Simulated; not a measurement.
# As6Al4Sr6, a composed functional: a self-consistent calculation at fixed positions

Program: an electronic-structure code (development build), plane waves with its own PAW datasets. The cell is a known structure type with other elements put in, at an estimated volume. It was generated, and needn't be a real material.

## Input

Lengths are in Å, energies in eV and positions fractional. Keys for the starting density, mixing and convergence are left out.

```yaml
crystal:
  lattice:
    - [10.288728, 0.0, 0.0]
    - [0.0, 5.87381, 0.0]
    - [-2.586849, 0.0, 6.918851]
  atoms:
    - { symbol: As, position: [0.5312, 0.25, 0.1887] }
    - { symbol: As, position: [0.4688, 0.75, 0.8113] }
    - { symbol: As, position: [0.1811, 0.25, 0.7465] }
    - { symbol: As, position: [0.8189, 0.75, 0.2535] }
    - { symbol: As, position: [0.7448, 0.25, 0.842] }
    - { symbol: As, position: [0.2552, 0.75, 0.158] }
    - { symbol: Al, position: [0.6574, 0.9998, 0.0263] }
    - { symbol: Al, position: [0.3426, 0.4998, 0.9737] }
    - { symbol: Al, position: [0.3426, 0.0002, 0.9737] }
    - { symbol: Al, position: [0.6574, 0.5002, 0.0263] }
    - { symbol: Sr, position: [0.4216, 0.25, 0.5548] }
    - { symbol: Sr, position: [0.5784, 0.75, 0.4452] }
    - { symbol: Sr, position: [0.852, 0.25, 0.4787] }
    - { symbol: Sr, position: [0.148, 0.75, 0.5213] }
    - { symbol: Sr, position: [0.0727, 0.25, 0.1338] }
    - { symbol: Sr, position: [0.9273, 0.75, 0.8662] }
kpoints:
  mp_grid: { grid: [2, 3, 3], shift: [0.0, 0.0, 0.0] }
magnetization:
  spin_polarized: false
scf:
  occupations: { method: gaussian, width: 0.0189 }
  lower_state_search: "off"
hamiltonian:
  pseudopotentials: { kind: paw }
  xc: { exchange: r2scan, correlation: pbesol }
basis:
  ecutwfc: 500
```

## Result

- Free energy: -52772.6836 eV per cell, -3298.2927 eV per atom (its zero depends on the PAW datasets)
- Energy extrapolated to zero smearing: -52772.6836 eV per cell
- Valence electrons: 162
- k-points at the start of the run: 8
- Spin: not polarised

Electrons near each atom are the smooth valence density's integral over a sphere (radii in Å: As 1.40, Al 1.40, Sr 1.40). The spheres may overlap, only waves up to 11 Å⁻¹ are summed, and the values aren't ionic charges.

| Atom | Electrons |
|---|---|
| As 1 | 14.39 |
| As 2 | 14.39 |
| As 3 | 14.26 |
| As 4 | 14.26 |
| As 5 | 14.30 |
| As 6 | 14.30 |
| Al 7 | 2.33 |
| Al 8 | 2.33 |
| Al 9 | 2.33 |
| Al 10 | 2.33 |
| Sr 11 | 8.04 |
| Sr 12 | 8.04 |
| Sr 13 | 8.05 |
| Sr 14 | 8.05 |
| Sr 15 | 8.01 |
| Sr 16 | 8.01 |

Long-wave Fourier components of the smooth valence density, as its integral over the cell times exp(-iG·r), in electrons:

| h k l | d, Å | Re | Im |
|---|---|---|---|
| 1 0 0 | 9.637 | -11.5 | 0.00 |
| 0 0 1 | 6.919 | 12.6 | 0.00 |
| 1 0 -1 | 6.876 | -9.07 | 0.00 |
| 1 1 0 | 5.016 | 5.76 | 0.00 |
| 1 -1 0 | 5.016 | -5.76 | 0.00 |
| 1 0 1 | 4.870 | 4.41 | 0.00 |
| 2 0 -1 | 4.825 | -5.43 | 0.00 |
| 2 0 0 | 4.819 | -8.98 | 0.00 |
| 0 1 1 | 4.478 | 15.7 | 0.00 |
| 0 1 -1 | 4.478 | -15.7 | 0.00 |
| 1 1 -1 | 4.466 | -11.2 | 0.00 |
| 1 -1 -1 | 4.466 | 11.2 | 0.00 |
| 1 1 1 | 3.749 | 25.3 | 0.00 |
| 1 -1 1 | 3.749 | -25.3 | 0.00 |

This state isn't known to be the ground state.
